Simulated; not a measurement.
# O8Mo2Hg2, PBE: a self-consistent calculation at fixed positions

Program: an electronic-structure code (development build), plane waves with its own PAW datasets. The cell is a known structure type with other elements put in, then strained and with its atoms displaced. It was generated, and needn't be a real material.

## Input

Lengths are in Å, energies in eV and positions fractional. Keys for the starting density, mixing and convergence are left out.

```yaml
crystal:
  lattice:
    - [5.126046, -0.063463, 0.120102]
    - [-0.300076, 5.397621, 0.111911]
    - [-0.848487, 0.223888, 6.264488]
  atoms:
    - { symbol: O, position: [0.796869, 0.564768, 0.376975] }
    - { symbol: O, position: [0.21656, 0.438724, 0.630071] }
    - { symbol: Mo, position: [0.021525, 0.262942, 0.31148] }
    - { symbol: Mo, position: [0.970796, 0.73271, 0.67871] }
    - { symbol: O, position: [0.22184, 0.957731, 0.402782] }
    - { symbol: O, position: [0.781577, 0.060148, 0.582306] }
    - { symbol: Hg, position: [0.480276, 0.242255, 0.845437] }
    - { symbol: Hg, position: [0.508132, 0.746858, 0.146912] }
    - { symbol: O, position: [0.25802, 0.43435, 0.14376] }
    - { symbol: O, position: [0.759644, 0.57649, 0.864336] }
    - { symbol: O, position: [0.745406, 0.098055, 0.129327] }
    - { symbol: O, position: [0.264836, 0.916143, 0.867624] }
kpoints:
  mp_grid: { grid: [4, 4, 3], shift: [0.0, 0.5, 0.0] }
magnetization:
  spin_polarized: false
scf:
  occupations: { method: fermi_dirac }
  lower_state_search: "off"
hamiltonian:
  pseudopotentials: { kind: paw }
  xc: pbe
basis:
  ecutwfc: 420
```

## Result

- Free energy: -42070.8901 eV per cell, -3505.9075 eV per atom (its zero depends on the PAW datasets)
- Energy extrapolated to zero smearing: -42070.8844 eV per cell
- Valence electrons: 116
- k-points at the start of the run: 24
- Spin: not polarised

Electrons near each atom are the smooth valence density's integral over a sphere (radii in Å: O 0.95, Mo 1.40, Hg 1.40). The spheres may overlap, only waves up to 11 Å⁻¹ are summed, and the values aren't ionic charges.

| Atom | Electrons |
|---|---|
| O 1 | 5.57 |
| O 2 | 5.57 |
| Mo 3 | 12.76 |
| Mo 4 | 12.67 |
| O 5 | 5.49 |
| O 6 | 5.47 |
| Hg 7 | 18.68 |
| Hg 8 | 18.63 |
| O 9 | 5.67 |
| O 10 | 5.65 |
| O 11 | 5.62 |
| O 12 | 5.63 |

Long-wave Fourier components of the smooth valence density, as its integral over the cell times exp(-iG·r), in electrons:

| h k l | d, Å | Re | Im |
|---|---|---|---|
| 0 0 1 | 6.276 | 8.40 | -0.17 |
| 0 1 0 | 5.386 | -1.91 | -0.57 |
| 1 0 0 | 5.087 | -7.58 | -0.85 |
| 0 1 1 | 4.206 | 3.66 | 0.96 |
| 1 0 -1 | 4.178 | -30.0 | -0.18 |
| 0 1 -1 | 3.978 | -4.91 | 0.01 |
| 1 -1 0 | 3.816 | 1.76 | -0.24 |
| 1 0 1 | 3.759 | -26.9 | -1.57 |
| 1 1 0 | 3.591 | -7.85 | -0.35 |
| 1 -1 -1 | 3.450 | -38.4 | 0.71 |
| 1 1 -1 | 3.170 | 32.8 | 1.47 |
| 0 0 2 | 3.138 | -17.3 | -0.59 |
| 1 -1 1 | 3.099 | 34.7 | 0.77 |
| 1 1 1 | 3.066 | -30.5 | -3.65 |

This state isn't known to be the ground state.
